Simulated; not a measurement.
# H2Br2, r2SCAN: a self-consistent calculation at fixed positions

Program: an electronic-structure code (development build), plane waves with its own PAW datasets. The cell is strained, with displaced atoms. It was generated, and needn't be a real material.

## Input

Lengths are in Å, energies in eV and positions fractional. Keys for the starting density, mixing and convergence are left out.

```yaml
crystal:
  lattice:
    - [-2.940659, 5.768721, 2.948694]
    - [2.943281, 0.016145, 2.919027]
    - [2.92993, 2.864249, 0.029495]
  atoms:
    - { symbol: H, position: [0.986819, 0.915722, 0.118541] }
    - { symbol: H, position: [0.511771, 0.53997, 0.933537] }
    - { symbol: Br, position: [0.217173, 0.870464, 0.426361] }
    - { symbol: Br, position: [0.762812, 0.283402, 0.531735] }
kpoints:
  mp_grid: { grid: [3, 5, 5], shift: [0.0, 0.5, 0.0] }
magnetization:
  spin_polarized: false
scf:
  occupations: { method: fermi_dirac }
  lower_state_search: "off"
hamiltonian:
  pseudopotentials: { kind: paw }
  xc: r2scan
basis:
  ecutwfc: 500
```

## Result

- Free energy: -5613.1525 eV per cell, -1403.2881 eV per atom (its zero depends on the PAW datasets)
- Energy extrapolated to zero smearing: -5613.1465 eV per cell
- Valence electrons: 16
- k-points at the start of the run: 38
- Spin: not polarised

Electrons near each atom are the smooth valence density's integral over a sphere (radii in Å: H 0.66, Br 1.40). The spheres may overlap, only waves up to 11 Å⁻¹ are summed, and the values aren't ionic charges.

| Atom | Electrons |
|---|---|
| H 1 | 0.34 |
| H 2 | 0.32 |
| Br 3 | 5.81 |
| Br 4 | 5.81 |

Long-wave Fourier components of the smooth valence density, as its integral over the cell times exp(-iG·r), in electrons:

| h k l | d, Å | Re | Im |
|---|---|---|---|
| 1 0 0 | 6.743 | 1.68 | 0.23 |
| 0 1 1 | 3.537 | 0.46 | -0.35 |
| 0 1 0 | 3.501 | 1.63 | -0.54 |
| 1 0 1 | 3.453 | -3.27 | -1.10 |
| 1 1 1 | 3.373 | -5.38 | 1.89 |
| 2 0 0 | 3.371 | -5.48 | -0.87 |
| 1 -1 0 | 3.348 | -4.26 | -3.41 |
| 0 0 1 | 3.328 | -5.39 | -1.01 |
| 1 -1 -1 | 2.936 | 5.67 | 2.11 |
| 1 1 0 | 2.911 | 5.51 | -1.96 |
| 2 0 1 | 2.870 | 4.75 | 0.97 |
| 2 1 1 | 2.675 | -1.44 | 0.35 |
| 1 0 -1 | 2.666 | 0.76 | 0.38 |
| 2 -1 0 | 2.665 | -1.89 | -1.54 |

This state isn't known to be the ground state.
